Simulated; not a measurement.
# Au2Ge2Lu2, a composed functional: a self-consistent calculation at fixed positions

Program: an electronic-structure code (development build), plane waves with its own PAW datasets. The cell is a crystal's, with a point defect. It was generated, and needn't be a real material.

## Input

Lengths are in Å, energies in eV and positions fractional. Keys for the starting density, mixing and convergence are left out.

```yaml
crystal:
  lattice:
    - [4.271958, -0.093838, 0.001835]
    - [-2.217245, 3.902385, 0.008366]
    - [0.002981, 0.01742, 7.370593]
  atoms:
    - { symbol: Au, position: [0.320686, 0.636226, 0.286101] }
    - { symbol: Ge, position: [0.665606, 0.324664, 0.783927] }
    - { symbol: Lu, position: [0.006147, 0.013712, 0.998368] }
    - { symbol: Lu, position: [0.003654, 0.950054, 0.472549] }
    - { symbol: Au, position: [0.440063, 0.740625, 0.692883] }
    - { symbol: Ge, position: [0.687962, 0.315645, 0.220889] }
kpoints:
  mp_grid: { grid: [5, 5, 3], shift: [0.5, 0.5, 0.0] }
magnetization:
  spin_polarized: false
scf:
  occupations: { method: fermi_dirac }
  lower_state_search: "off"
hamiltonian:
  pseudopotentials: { kind: paw }
  xc: { exchange: { rpw86: 0.71, b88: 0.29 }, correlation: vwn5 }
basis:
  ecutwfc: 420
```

## Result

- Free energy: -65090.0426 eV per cell, -10848.3404 eV per atom (its zero depends on the PAW datasets)
- Energy extrapolated to zero smearing: -65090.0187 eV per cell
- Valence electrons: 116
- k-points at the start of the run: 38
- Spin: not polarised

Electrons near each atom are the smooth valence density's integral over a sphere (radii in Å: Au 1.40, Ge 1.40, Lu 1.40). The spheres may overlap, only waves up to 11 Å⁻¹ are summed, and the values aren't ionic charges.

| Atom | Electrons |
|---|---|
| Au 1 | 18.16 |
| Ge 2 | 13.22 |
| Lu 3 | 22.88 |
| Lu 4 | 23.01 |
| Au 5 | 18.13 |
| Ge 6 | 13.30 |

Long-wave Fourier components of the smooth valence density, as the integral over the cell of the density times exp(-iG·r), in electrons:

| h k l | d, Å | Re | Im |
|---|---|---|---|
| 0 0 1 | 7.370 | -4.59 | -4.44 |
| 0 1 0 | 3.853 | 18.4 | 9.07 |
| 1 -1 0 | 3.804 | 14.1 | 3.50 |
| 0 0 2 | 3.685 | -5.44 | 4.48 |
| 1 0 0 | 3.668 | 9.91 | 0.78 |
| 0 1 1 | 3.421 | -0.43 | -13.5 |
| 0 1 -1 | 3.408 | 3.37 | -22.0 |
| 1 -1 -1 | 3.383 | 1.12 | -3.47 |
| 1 -1 1 | 3.378 | 1.48 | -3.30 |
| 1 0 1 | 3.288 | -2.41 | -2.32 |
| 1 0 -1 | 3.280 | 9.97 | 17.4 |
| 0 1 2 | 2.670 | 46.1 | 5.85 |
| 0 1 -2 | 2.657 | 41.6 | 1.02 |
| 1 -1 -2 | 2.649 | 41.4 | -13.1 |

This state isn't known to be the ground state.
